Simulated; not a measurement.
# PtTl2Cl6Br, r2SCAN with spin-orbit coupling: a self-consistent calculation at fixed positions

Program: an electronic-structure code (development build), plane waves with its own PAW datasets. The cell is a crystal's, with a point defect. It was generated, and needn't be a real material.

## Input

Lengths are in Å, energies in eV and positions fractional. Keys for the starting density, mixing and convergence are left out.

```yaml
crystal:
  lattice:
    - [0.0123, 5.261397, 5.317072]
    - [5.243703, 0.041475, 5.287897]
    - [5.268635, 5.257154, 0.016544]
  atoms:
    - { symbol: Pt, position: [0.987634, 0.999348, 0.999857] }
    - { symbol: Tl, position: [0.264039, 0.239984, 0.231798] }
    - { symbol: Tl, position: [0.746981, 0.755587, 0.734933] }
    - { symbol: Cl, position: [0.761024, 0.243893, 0.224956] }
    - { symbol: Cl, position: [0.207672, 0.804167, 0.21404] }
    - { symbol: Cl, position: [0.221549, 0.773545, 0.768838] }
    - { symbol: Cl, position: [0.782795, 0.230207, 0.753959] }
    - { symbol: Cl, position: [0.249234, 0.249554, 0.75229] }
    - { symbol: Cl, position: [0.765467, 0.774412, 0.219762] }
    - { symbol: Br, position: [0.513576, 0.417568, 0.471386] }
kpoints:
  mp_grid: { grid: [3, 3, 3], shift: [0.5, 0.5, 0.0] }
magnetization:
  noncollinear: true
  spin_orbit: true
scf:
  occupations: { method: fermi_dirac }
hamiltonian:
  pseudopotentials: { kind: paw_fr }
  xc: r2scan
basis:
  ecutwfc: 500
```

## Result

- Free energy: -44656.8629 eV per cell, -4465.6863 eV per atom (its zero depends on the PAW datasets)
- Energy extrapolated to zero smearing: -44656.8061 eV per cell
- Valence electrons: 93
- k-points at the start of the run: 14
- Spin: spinor wavefunctions, with every site's spin moment under 0.01 μB

Electrons near each atom are the smooth valence density's integral over a sphere (radii in Å: Pt 1.40, Tl 1.40, Cl 1.28, Br 1.40). The spheres may overlap, only waves up to 11 Å⁻¹ are summed, and the values aren't ionic charges.

| Atom | Electrons |
|---|---|
| Pt 1 | 16.97 |
| Tl 2 | 11.04 |
| Tl 3 | 11.04 |
| Cl 4 | 6.28 |
| Cl 5 | 6.27 |
| Cl 6 | 6.19 |
| Cl 7 | 6.22 |
| Cl 8 | 6.16 |
| Cl 9 | 6.19 |
| Br 10 | 6.12 |

Long-wave Fourier components of the smooth valence density, as its integral over the cell times exp(-iG·r), in electrons:

| h k l | d, Å | Re | Im |
|---|---|---|---|
| 1 1 1 | 6.102 | 14.0 | -1.69 |
| 1 0 0 | 6.082 | 13.7 | 1.81 |
| 0 0 1 | 6.076 | 14.7 | -0.61 |
| 0 1 0 | 6.038 | 16.6 | -2.94 |
| 1 1 0 | 5.294 | 10.7 | 4.26 |
| 0 1 1 | 5.250 | 10.3 | 1.42 |
| 1 0 1 | 5.238 | 11.6 | 0.16 |
| 2 1 1 | 3.740 | 24.0 | 5.68 |
| 1 0 -1 | 3.732 | 24.3 | -2.10 |
| 1 2 1 | 3.723 | 22.0 | 6.67 |
| 1 1 2 | 3.721 | 23.1 | 5.94 |
| 0 1 -1 | 3.708 | 24.6 | 2.29 |
| 1 -1 0 | 3.695 | 24.4 | -3.78 |
| 2 1 0 | 3.195 | 10.7 | 0.86 |

This state isn't known to be the ground state.
